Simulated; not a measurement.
# GdNi3Si, HSE06: a self-consistent calculation at fixed positions

Program: an electronic-structure code (development build), plane waves with its own PAW datasets. The cell is a known structure type with other elements put in, at an estimated volume. It was generated, and needn't be a real material.

## Input

Lengths are in Å, energies in eV and positions fractional. Keys for the starting density, mixing and convergence are left out.

```yaml
crystal:
  lattice:
    - [4.066984, 0.0, 0.0]
    - [0.0, 4.066984, 0.0]
    - [0.0, 0.0, 4.066984]
  atoms:
    - { symbol: Gd, position: [0.0, 0.0, 0.0] }
    - { symbol: Ni, position: [0.0, 0.5, 0.5] }
    - { symbol: Ni, position: [0.5, 0.0, 0.5] }
    - { symbol: Ni, position: [0.5, 0.5, 0.0] }
    - { symbol: Si, position: [0.5, 0.5, 0.5] }
kpoints:
  mp_grid: { grid: [3, 3, 3], shift: [0, 0, 0] }
magnetization:
  spin_polarized: false
scf:
  occupations: { method: fermi_dirac }
hamiltonian:
  pseudopotentials: { kind: paw }
  xc: hse06
basis:
  ecutwfc: 420
```

## Result

The hybrid ran on the mesh above. Its free energy and density were then corrected to a 5×5×5 mesh, by adding the change that a PBE run showed between the two meshes.

- Free energy: -27474.6115 eV per cell, -5494.9223 eV per atom (its zero depends on the PAW datasets)
- Valence electrons: 76
- Spin: not polarised

Electrons near each atom are the smooth valence density's integral over a sphere (radii in Å: Gd 1.40, Ni 1.38, Si 1.40). The spheres may overlap, only waves up to 11 Å⁻¹ are summed, and the values aren't ionic charges.

| Atom | Electrons |
|---|---|
| Gd 1 | 15.81 |
| Ni 2 | 18.14 |
| Ni 3 | 18.14 |
| Ni 4 | 18.14 |
| Si 5 | 5.57 |

Long-wave Fourier components of the smooth valence density, as its integral over the cell times exp(-iG·r), in electrons:

| h k l | d, Å | Re | Im |
|---|---|---|---|
| 0 0 1 | 4.067 | -4.39 | 0.00 |
| 0 1 0 | 4.067 | -4.39 | 0.00 |
| 1 0 0 | 4.067 | -4.39 | 0.00 |
| 0 1 1 | 2.876 | -2.26 | 0.00 |
| 0 1 -1 | 2.876 | -2.25 | 0.00 |
| 1 0 1 | 2.876 | -2.26 | 0.00 |
| 1 0 -1 | 2.876 | -2.25 | 0.00 |
| 1 1 0 | 2.876 | -2.25 | 0.00 |
| 1 -1 0 | 2.876 | -2.26 | 0.00 |
| 1 1 1 | 2.348 | 43.5 | 0.00 |
| 1 1 -1 | 2.348 | 43.6 | 0.00 |
| 1 -1 1 | 2.348 | 43.5 | 0.00 |
| 1 -1 -1 | 2.348 | 43.5 | 0.00 |
| 0 0 2 | 2.034 | 38.8 | 0.00 |

This state isn't known to be the ground state.
